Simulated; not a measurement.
# NH3, a composed functional: a self-consistent calculation at fixed positions

Program: an electronic-structure code (development build), plane waves with its own PAW datasets. The system is an isolated atom, molecule or cluster in a periodic box.

## Input

Lengths are in Å, energies in eV and positions fractional. Keys for the starting density, mixing and convergence are left out.

```yaml
crystal:
  lattice:
    - [9.133704, 0.0, 0.0]
    - [0.0, 9.218512, 0.0]
    - [0.0, 0.0, 9.214969]
  atoms:
    - { symbol: "N", position: [0.478553436, 0.471922545, 0.478722148] }
    - { symbol: H, position: [0.42915513, 0.574792999, 0.510310722] }
    - { symbol: H, position: [0.57084487, 0.497135155, 0.425370477] }
    - { symbol: H, position: [0.50270894, 0.425207001, 0.574629523] }
kpoints:
  mp_grid: { grid: [1, 1, 1], shift: [0, 0, 0] }
magnetization:
  spin_polarized: false
scf:
  occupations: { method: fermi_dirac }
hamiltonian:
  pseudopotentials: { kind: paw }
  xc: { exchange: pbesol, correlation: pbesol, exx: { coeff: 0.413 } }
basis:
  ecutwfc: 420
```

## Result

- Free energy: -429.6489 eV per cell, -107.4122 eV per atom (its zero depends on the PAW datasets)
- Valence electrons: 8
- k-points at the start of the run: 1
- Spin: not polarised

Electrons near each atom are the smooth valence density's integral over a sphere (radii in Å: N 1.02, H 0.66). The spheres may overlap, only waves up to 11 Å⁻¹ are summed, and the values aren't ionic charges.

| Atom | Electrons |
|---|---|
| N 1 | 5.41 |
| H 2 | 0.84 |
| H 3 | 0.99 |
| H 4 | 0.98 |

Long-wave Fourier components of the smooth valence density, as its integral over the cell times exp(-iG·r), in electrons:

| h k l | d, Å | Re | Im |
|---|---|---|---|
| 0 1 0 | 9.219 | -7.37 | -0.97 |
| 0 0 1 | 9.215 | -7.41 | -0.69 |
| 1 0 0 | 9.134 | -7.41 | -0.74 |
| 0 1 1 | 6.517 | 6.79 | 1.55 |
| 0 1 -1 | 6.517 | 6.88 | 0.21 |
| 1 1 0 | 6.488 | 6.81 | 1.59 |
| 1 -1 0 | 6.488 | 6.85 | -0.28 |
| 1 0 1 | 6.487 | 6.87 | 1.33 |
| 1 0 -1 | 6.487 | 6.86 | 0.10 |
| 1 1 1 | 5.305 | -6.30 | -2.05 |
| 1 1 -1 | 5.305 | -6.35 | -0.92 |
| 1 -1 1 | 5.305 | -6.40 | -0.43 |
| 1 -1 -1 | 5.305 | -6.30 | 0.84 |
| 0 2 0 | 4.609 | 5.77 | 1.63 |

This state isn't known to be the ground state.
